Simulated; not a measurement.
# PtF6Cd, r2SCAN: a self-consistent calculation at fixed positions

Program: an electronic-structure code (development build), plane waves with its own PAW datasets. The cell is a known structure type with other elements put in, then strained and with its atoms displaced. It was generated, and needn't be a real material.

## Input

Lengths are in Å, energies in eV and positions fractional. Keys for the starting density, mixing and convergence are left out.

```yaml
crystal:
  lattice:
    - [2.511386, 4.333668, 0.006915]
    - [-2.678569, 4.430191, -0.009303]
    - [0.07073, -2.922562, 4.816877]
  atoms:
    - { symbol: Pt, position: [0.951116, 0.005976, 0.992247] }
    - { symbol: F, position: [0.211827, 0.628653, 0.749675] }
    - { symbol: F, position: [0.884659, 0.261296, 0.750869] }
    - { symbol: F, position: [0.663431, 0.8159, 0.774697] }
    - { symbol: F, position: [0.756663, 0.368127, 0.246261] }
    - { symbol: F, position: [0.149141, 0.758922, 0.269634] }
    - { symbol: F, position: [0.331339, 0.12581, 0.259138] }
    - { symbol: Cd, position: [0.561166, 0.468188, 0.504277] }
kpoints:
  mp_grid: { grid: [4, 4, 4], shift: [0.0, 0.5, 0.5] }
magnetization:
  spin_polarized: false
scf:
  occupations: { method: fermi_dirac }
  lower_state_search: "off"
hamiltonian:
  pseudopotentials: { kind: paw }
  xc: r2scan
basis:
  ecutwfc: 500
```

## Result

- Free energy: -25657.6445 eV per cell, -3207.2056 eV per atom (its zero depends on the PAW datasets)
- Energy extrapolated to zero smearing: -25657.6444 eV per cell
- Valence electrons: 80
- k-points at the start of the run: 32
- Spin: not polarised

Electrons near each atom are the smooth valence density's integral over a sphere (radii in Å: Pt 1.40, F 0.96, Cd 1.40). The spheres may overlap, only waves up to 11 Å⁻¹ are summed, and the values aren't ionic charges.

| Atom | Electrons |
|---|---|
| Pt 1 | 17.39 |
| F 2 | 6.70 |
| F 3 | 6.78 |
| F 4 | 6.93 |
| F 5 | 6.88 |
| F 6 | 6.68 |
| F 7 | 6.73 |
| Cd 8 | 19.67 |

Long-wave Fourier components of the smooth valence density, as the integral over the cell of the density times exp(-iG·r), in electrons:

| h k l | d, Å | Re | Im |
|---|---|---|---|
| 0 0 1 | 4.816 | -2.47 | 1.09 |
| 0 1 0 | 4.323 | -3.98 | -2.47 |
| 1 0 0 | 4.207 | 1.76 | 9.01 |
| 1 1 -1 | 4.192 | -1.68 | 7.27 |
| 0 1 -1 | 3.853 | 34.0 | 5.30 |
| 1 1 0 | 3.744 | 31.2 | -2.50 |
| 1 0 -1 | 3.744 | 32.6 | -2.28 |
| 0 1 1 | 2.818 | 16.9 | 0.18 |
| 1 0 1 | 2.797 | 14.0 | 1.75 |
| 1 1 -2 | 2.787 | 18.9 | 3.97 |
| 1 -1 0 | 2.594 | 7.40 | -4.73 |
| 1 2 -1 | 2.586 | 6.36 | -0.55 |
| 2 1 -1 | 2.504 | 5.02 | -5.40 |
| 0 1 -2 | 2.444 | 0.96 | -5.86 |

This state isn't known to be the ground state.
